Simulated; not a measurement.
# Ba2CoMoO6, a composed functional: a self-consistent calculation at fixed positions

Program: an electronic-structure code (development build), plane waves with its own PAW datasets. The cell is a known structure type with other elements put in, then strained and with its atoms displaced. It was generated, and needn't be a real material.

## Input

Lengths are in Å, energies in eV and positions fractional. Keys for the starting density, mixing and convergence are left out.

```yaml
crystal:
  lattice:
    - [-0.018978, 4.071217, 3.97634]
    - [3.997406, 0.014342, 3.943019]
    - [3.988732, 4.029224, 0.023016]
  atoms:
    - { symbol: Ba, position: [0.24592, 0.245895, 0.252835] }
    - { symbol: Ba, position: [0.74836, 0.755133, 0.743211] }
    - { symbol: Co, position: [0.48781, 0.495823, 0.504489] }
    - { symbol: Mo, position: [0.002711, 0.001482, 0.99213] }
    - { symbol: O, position: [0.757704, 0.235575, 0.241492] }
    - { symbol: O, position: [0.250182, 0.751715, 0.240598] }
    - { symbol: O, position: [0.247057, 0.754791, 0.764233] }
    - { symbol: O, position: [0.745129, 0.25515, 0.762244] }
    - { symbol: O, position: [0.242672, 0.24474, 0.756695] }
    - { symbol: O, position: [0.748486, 0.75634, 0.256839] }
kpoints:
  mp_grid: { grid: [4, 4, 4], shift: [0.5, 0.5, 0.5] }
magnetization:
  spin_polarized: false
scf:
  occupations: { method: fermi_dirac, width: 0.0218 }
  lower_state_search: "off"
hamiltonian:
  pseudopotentials: { kind: paw }
  xc: { exchange: { rpw86: 0.8, pbe: 0.2 }, correlation: pbe }
basis:
  ecutwfc: 420
```

## Result

- Free energy: -25563.3924 eV per cell, -2556.3392 eV per atom (its zero depends on the PAW datasets)
- Energy extrapolated to zero smearing: -25563.3875 eV per cell
- Valence electrons: 87
- k-points at the start of the run: 32
- Spin: not polarised

Electrons near each atom are the smooth valence density's integral over a sphere (radii in Å: Ba 1.40, Co 1.39, Mo 1.40, O 0.95). The spheres may overlap, only waves up to 11 Å⁻¹ are summed, and the values aren't ionic charges.

| Atom | Electrons |
|---|---|
| Ba 1 | 7.42 |
| Ba 2 | 7.42 |
| Co 3 | 16.83 |
| Mo 4 | 13.54 |
| O 5 | 5.72 |
| O 6 | 5.70 |
| O 7 | 5.73 |
| O 8 | 5.70 |
| O 9 | 5.75 |
| O 10 | 5.70 |

Long-wave Fourier components of the smooth valence density, as its integral over the cell times exp(-iG·r), in electrons:

| h k l | d, Å | Re | Im |
|---|---|---|---|
| 1 0 0 | 4.652 | -3.76 | -1.26 |
| 1 1 1 | 4.623 | -2.00 | -0.88 |
| 0 1 0 | 4.600 | -3.02 | -0.44 |
| 0 0 1 | 4.588 | -3.18 | 0.84 |
| 1 0 1 | 4.043 | 23.3 | 0.11 |
| 0 1 1 | 4.003 | 23.4 | -0.66 |
| 1 1 0 | 3.948 | 23.2 | 0.87 |
| 1 -1 0 | 2.854 | 16.8 | 1.04 |
| 2 1 1 | 2.845 | 16.6 | 1.93 |
| 1 1 2 | 2.835 | 16.8 | 1.19 |
| 1 0 -1 | 2.814 | 16.5 | 0.40 |
| 1 2 1 | 2.807 | 16.5 | 1.09 |
| 0 1 -1 | 2.805 | 16.4 | 0.34 |
| 2 0 1 | 2.445 | -5.09 | -1.30 |

This state isn't known to be the ground state.
